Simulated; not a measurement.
# EuHoGe3, a composed functional: a self-consistent calculation at fixed positions

Program: an electronic-structure code (development build), plane waves with its own PAW datasets. The cell is a known structure type with other elements put in, at an estimated volume. It was generated, and needn't be a real material.

## Input

Lengths are in Å, energies in eV and positions fractional. Keys for the starting density, mixing and convergence are left out.

```yaml
crystal:
  lattice:
    - [0.0, 4.588915, 0.0]
    - [4.588915, 0.0, 0.0]
    - [2.294458, 2.294458, -5.17285]
  atoms:
    - { symbol: Eu, position: [0.0, 0.0, 0.0] }
    - { symbol: Ho, position: [0.64751, 0.64751, 0.70498] }
    - { symbol: Ge, position: [0.4045, 0.4045, 0.191] }
    - { symbol: Ge, position: [0.75688, 0.25688, 0.48624] }
    - { symbol: Ge, position: [0.25688, 0.75688, 0.48624] }
kpoints:
  mp_grid: { grid: [3, 3, 2], shift: [0, 0, 0] }
magnetization:
  spin_polarized: false
scf:
  occupations: { method: fermi_dirac }
hamiltonian:
  pseudopotentials: { kind: paw }
  xc: { exchange: pbe, correlation: pbe, exx: { coeff: 0.067 } }
basis:
  ecutwfc: 420
```

## Result

The hybrid ran on the mesh above. Its free energy and density were then corrected to a 4×4×4 mesh, by adding the change that a PBE run showed between the two meshes.

- Free energy: -32959.4431 eV per cell, -6591.8886 eV per atom (its zero depends on the PAW datasets)
- Valence electrons: 80
- Spin: not polarised

Electrons near each atom are the smooth valence density's integral over a sphere (radii in Å: Eu 1.40, Ho 1.40, Ge 1.40). The spheres may overlap, only waves up to 11 Å⁻¹ are summed, and the values aren't ionic charges.

| Atom | Electrons |
|---|---|
| Eu 1 | 14.58 |
| Ho 2 | 19.52 |
| Ge 3 | 12.93 |
| Ge 4 | 13.04 |
| Ge 5 | 13.04 |

Long-wave Fourier components of the smooth valence density, as its integral over the cell times exp(-iG·r), in electrons:

| h k l | d, Å | Re | Im |
|---|---|---|---|
| 0 0 1 | 5.173 | -11.2 | 3.62 |
| 0 1 0 | 4.195 | -7.00 | 6.82 |
| 1 0 0 | 4.195 | -7.00 | 6.82 |
| 0 1 1 | 4.195 | -7.00 | -6.82 |
| 1 0 1 | 4.195 | -7.00 | -6.82 |
| 1 1 1 | 3.245 | 14.4 | 0.01 |
| 1 -1 0 | 3.245 | 14.4 | 0.00 |
| 0 1 2 | 2.757 | 22.7 | 4.48 |
| 0 1 -1 | 2.757 | 22.8 | -4.47 |
| 1 0 2 | 2.757 | 22.7 | 4.48 |
| 1 0 -1 | 2.757 | 22.8 | -4.47 |
| 1 1 0 | 2.749 | 26.8 | -5.23 |
| 1 1 2 | 2.749 | 26.8 | 5.24 |
| 1 -1 1 | 2.749 | 26.8 | 5.24 |

This state isn't known to be the ground state.
